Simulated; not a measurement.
# NTh, PBE: a self-consistent calculation at fixed positions

Program: an electronic-structure code (development build), plane waves with its own PAW datasets. The cell is a known structure type with other elements put in, then strained and with its atoms displaced. It was generated, and needn't be a real material.

## Input

Lengths are in Å, energies in eV and positions fractional. Keys for the starting density, mixing and convergence are left out.

```yaml
crystal:
  lattice:
    - [-0.006148, 2.580858, 2.587426]
    - [2.589809, -0.008041, 2.589318]
    - [2.575863, 2.568803, 0.005906]
  atoms:
    - { symbol: "N", position: [0.411349, 0.481151, 0.447311] }
    - { symbol: Th, position: [0.060971, 0.987977, 0.988823] }
kpoints:
  mp_grid: { grid: [6, 6, 6], shift: [0.5, 0.5, 0.0] }
magnetization:
  spin_polarized: false
scf:
  occupations: { method: fermi_dirac }
  lower_state_search: "off"
hamiltonian:
  pseudopotentials: { kind: paw }
  xc: pbe
basis:
  ecutwfc: 420
```

## Result

- Free energy: -13619.5782 eV per cell, -6809.7891 eV per atom (its zero depends on the PAW datasets)
- Energy extrapolated to zero smearing: -13619.5490 eV per cell
- Valence electrons: 17
- k-points at the start of the run: 108
- Spin: not polarised

Electrons near each atom are the smooth valence density's integral over a sphere (radii in Å: N 1.02, Th 1.40). The spheres may overlap, only waves up to 11 Å⁻¹ are summed, and the values aren't ionic charges.

| Atom | Electrons |
|---|---|
| N 1 | 5.01 |
| Th 2 | 8.92 |

Long-wave Fourier components of the smooth valence density, as its integral over the cell times exp(-iG·r), in electrons:

| h k l | d, Å | Re | Im |
|---|---|---|---|
| 0 1 0 | 2.992 | 0.40 | -0.11 |
| 1 0 0 | 2.989 | 0.64 | -3.34 |
| 1 1 1 | 2.980 | 1.90 | -3.88 |
| 0 0 1 | 2.971 | 0.53 | -0.88 |
| 0 1 1 | 2.586 | 5.44 | 1.73 |
| 1 1 0 | 2.585 | 5.00 | 1.10 |
| 1 0 1 | 2.579 | 4.51 | 1.55 |
| 1 -1 0 | 1.833 | 2.09 | 0.52 |
| 1 2 1 | 1.831 | 1.32 | 1.52 |
| 2 1 1 | 1.827 | 0.43 | 1.44 |
| 1 0 -1 | 1.826 | 2.21 | 0.16 |
| 0 1 -1 | 1.824 | 2.17 | -0.37 |
| 1 1 2 | 1.819 | 0.91 | 1.61 |
| 0 2 1 | 1.563 | -1.07 | -0.65 |

This state isn't known to be the ground state.
